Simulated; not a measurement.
# Ge2Rh2Nd, PBE: a self-consistent calculation at fixed positions

Program: an electronic-structure code (development build), plane waves with its own PAW datasets. The cell is a known structure type with other elements put in, then strained and with its atoms displaced. It was generated, and needn't be a real material.

## Input

Lengths are in Å, energies in eV and positions fractional. Keys for the starting density, mixing and convergence are left out.

```yaml
crystal:
  lattice:
    - [2.109034, 3.622138, -0.000676]
    - [-2.105926, 3.620343, -0.004294]
    - [0.005791, -0.004593, 6.727556]
  atoms:
    - { symbol: Ge, position: [0.313759, 0.323872, 0.281784] }
    - { symbol: Ge, position: [0.682309, 0.646359, 0.733913] }
    - { symbol: Rh, position: [0.353337, 0.298516, 0.64309] }
    - { symbol: Rh, position: [0.675897, 0.657236, 0.371078] }
    - { symbol: Nd, position: [0.99759, 0.982036, 0.984296] }
kpoints:
  mp_grid: { grid: [5, 5, 3], shift: [0.5, 0.5, 0.0] }
magnetization:
  spin_polarized: false
scf:
  occupations: { method: fermi_dirac }
  lower_state_search: "off"
hamiltonian:
  pseudopotentials: { kind: paw }
  xc: pbe
basis:
  ecutwfc: 420
```

## Result

- Free energy: -28728.2398 eV per cell, -5745.6480 eV per atom (its zero depends on the PAW datasets)
- Energy extrapolated to zero smearing: -28727.9119 eV per cell
- Valence electrons: 76
- k-points at the start of the run: 38
- Spin: not polarised

Electrons near each atom are the smooth valence density's integral over a sphere (radii in Å: Ge 1.40, Rh 1.40, Nd 1.40). The spheres may overlap, only waves up to 11 Å⁻¹ are summed, and the values aren't ionic charges.

| Atom | Electrons |
|---|---|
| Ge 1 | 13.23 |
| Ge 2 | 13.32 |
| Rh 3 | 16.35 |
| Rh 4 | 16.32 |
| Nd 5 | 11.49 |

Long-wave Fourier components of the smooth valence density, as its integral over the cell times exp(-iG·r), in electrons:

| h k l | d, Å | Re | Im |
|---|---|---|---|
| 0 0 1 | 6.728 | -12.4 | 2.26 |
| 1 0 0 | 3.644 | -13.5 | 1.24 |
| 0 1 0 | 3.642 | -13.7 | -1.60 |
| 1 1 0 | 3.621 | -17.2 | -0.88 |
| 0 0 2 | 3.364 | -15.5 | 3.72 |
| 0 1 -1 | 3.205 | 16.3 | 1.06 |
| 1 0 1 | 3.205 | 12.1 | -1.61 |
| 1 0 -1 | 3.203 | 19.6 | 0.93 |
| 0 1 1 | 3.200 | 13.2 | 2.86 |
| 1 1 -1 | 3.191 | 14.7 | -0.03 |
| 1 1 1 | 3.187 | 18.4 | 2.56 |
| 0 1 -2 | 2.474 | 25.6 | 4.25 |
| 1 0 2 | 2.473 | 2.64 | 2.52 |
| 1 0 -2 | 2.471 | 22.9 | -0.74 |

This state isn't known to be the ground state.
